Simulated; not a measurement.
# MoO6C3H3, LDA: a self-consistent calculation at fixed positions

Program: an electronic-structure code (development build), plane waves with its own PAW datasets. The cell is a known structure type with other elements put in, then strained and with its atoms displaced. It was generated, and needn't be a real material.

## Input

Lengths are in Å, energies in eV and positions fractional. Keys for the starting density, mixing and convergence are left out.

```yaml
crystal:
  lattice:
    - [5.089986, 2.85314, 1.277933]
    - [-5.110904, 2.881108, 1.296739]
    - [0.013762, -5.72737, 1.271663]
  atoms:
    - { symbol: Mo, position: [0.068091, 0.062284, 0.061125] }
    - { symbol: O, position: [0.171872, 0.176065, 0.780309] }
    - { symbol: O, position: [0.792643, 0.192594, 0.187391] }
    - { symbol: O, position: [0.177397, 0.783917, 0.184772] }
    - { symbol: O, position: [0.478566, 0.481709, 0.73499] }
    - { symbol: O, position: [0.726463, 0.485254, 0.474952] }
    - { symbol: O, position: [0.482894, 0.737039, 0.485895] }
    - { symbol: C, position: [0.45702, 0.45941, 0.917517] }
    - { symbol: C, position: [0.922335, 0.459069, 0.459169] }
    - { symbol: C, position: [0.448996, 0.919135, 0.457473] }
    - { symbol: H, position: [0.683479, 0.688397, 0.209528] }
    - { symbol: H, position: [0.209507, 0.69338, 0.6936] }
    - { symbol: H, position: [0.698704, 0.219138, 0.697005] }
kpoints:
  mp_grid: { grid: [5, 5, 5], shift: [0.5, 0.0, 0.5] }
magnetization:
  spin_polarized: false
scf:
  occupations: { method: fermi_dirac }
  lower_state_search: "off"
hamiltonian:
  pseudopotentials: { kind: paw }
  xc: lda
basis:
  ecutwfc: 420
```

## Result

- Free energy: -8942.8037 eV per cell, -687.9080 eV per atom (its zero depends on the PAW datasets)
- Energy extrapolated to zero smearing: -8942.6503 eV per cell
- Valence electrons: 65
- k-points at the start of the run: 63
- Spin: not polarised

Electrons near each atom are the smooth valence density's integral over a sphere (radii in Å: Mo 1.40, O 0.95, C 1.06, H 0.66). The spheres may overlap, only waves up to 11 Å⁻¹ are summed, and the values aren't ionic charges.

| Atom | Electrons |
|---|---|
| Mo 1 | 12.13 |
| O 2 | 5.97 |
| O 3 | 6.05 |
| O 4 | 6.05 |
| O 5 | 6.05 |
| O 6 | 5.89 |
| O 7 | 5.92 |
| C 8 | 6.10 |
| C 9 | 5.92 |
| C 10 | 5.96 |
| H 11 | 0.96 |
| H 12 | 0.97 |
| H 13 | 0.90 |

Long-wave Fourier components of the smooth valence density, as its integral over the cell times exp(-iG·r), in electrons:

| h k l | d, Å | Re | Im |
|---|---|---|---|
| 1 -1 0 | 5.100 | 9.49 | -0.40 |
| 0 1 -1 | 5.007 | 9.12 | -0.71 |
| 1 0 -1 | 4.984 | 9.15 | -0.09 |
| 0 1 0 | 3.530 | 0.07 | -3.04 |
| 1 0 0 | 3.519 | 0.54 | -3.57 |
| 0 0 1 | 3.506 | -0.07 | -3.16 |
| 1 -2 1 | 2.931 | -5.26 | -1.35 |
| 2 -1 -1 | 2.917 | -5.77 | -0.74 |
| 1 -1 -1 | 2.891 | 11.3 | -12.4 |
| 1 -1 1 | 2.888 | 9.96 | 11.8 |
| 1 1 -1 | 2.871 | 10.7 | 11.4 |
| 1 1 -2 | 2.865 | -6.08 | -1.54 |
| 2 -2 0 | 2.550 | 15.2 | -0.40 |
| 1 -2 0 | 2.527 | 0.06 | 10.8 |

This state isn't known to be the ground state.
